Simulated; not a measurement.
# GeLiGa, r2SCAN with spin-orbit coupling: a self-consistent calculation at fixed positions

Program: an electronic-structure code (development build), plane waves with its own PAW datasets. The cell is a known structure type with other elements put in, at an estimated volume. It was generated, and needn't be a real material.

## Input

Lengths are in Å, energies in eV and positions fractional. Keys for the starting density, mixing and convergence are left out.

```yaml
crystal:
  lattice:
    - [0.0, 3.101115, 3.101115]
    - [3.101115, 0.0, 3.101115]
    - [3.101115, 3.101115, 0.0]
  atoms:
    - { symbol: Ge, position: [0.5, 0.5, 0.5] }
    - { symbol: Li, position: [0.0, 0.0, 0.0] }
    - { symbol: Ga, position: [0.25, 0.25, 0.25] }
kpoints:
  mp_grid: { grid: [5, 5, 5], shift: [0.0, 0.0, 0.0] }
magnetization:
  noncollinear: true
  spin_orbit: true
scf:
  occupations: { method: fermi_dirac }
hamiltonian:
  pseudopotentials: { kind: paw_fr }
  xc: r2scan
basis:
  ecutwfc: 500
```

## Result

- Free energy: -8293.7216 eV per cell, -2764.5739 eV per atom (its zero depends on the PAW datasets)
- Energy extrapolated to zero smearing: -8293.7139 eV per cell
- Valence electrons: 30
- k-points at the start of the run: 10
- Spin: spinor wavefunctions, with every site's spin moment under 0.01 μB

Electrons near each atom are the smooth valence density's integral over a sphere (radii in Å: Ge 1.40, Li 1.40, Ga 1.40). The spheres may overlap, only waves up to 11 Å⁻¹ are summed, and the values aren't ionic charges.

| Atom | Electrons |
|---|---|
| Ge 1 | 12.82 |
| Li 2 | 2.58 |
| Ga 3 | 11.98 |

Long-wave Fourier components of the smooth valence density, as the integral over the cell of the density times exp(-iG·r), in electrons:

| h k l | d, Å | Re | Im |
|---|---|---|---|
| 0 0 1 | 3.581 | -8.65 | -9.93 |
| 0 1 0 | 3.581 | -8.65 | -9.93 |
| 1 0 0 | 3.581 | -8.65 | -9.93 |
| 1 1 1 | 3.581 | -8.65 | 9.93 |
| 0 1 1 | 3.101 | 2.43 | 0.00 |
| 1 0 1 | 3.101 | 2.43 | 0.00 |
| 1 1 0 | 3.101 | 2.43 | 0.00 |
| 0 1 -1 | 2.193 | 16.7 | 0.00 |
| 1 0 -1 | 2.193 | 16.7 | 0.00 |
| 1 1 2 | 2.193 | 16.7 | 0.00 |
| 1 2 1 | 2.193 | 16.7 | 0.00 |
| 1 -1 0 | 2.193 | 16.7 | 0.00 |
| 2 1 1 | 2.193 | 16.7 | 0.00 |
| 0 2 1 | 1.870 | -5.40 | 6.50 |

This state isn't known to be the ground state.
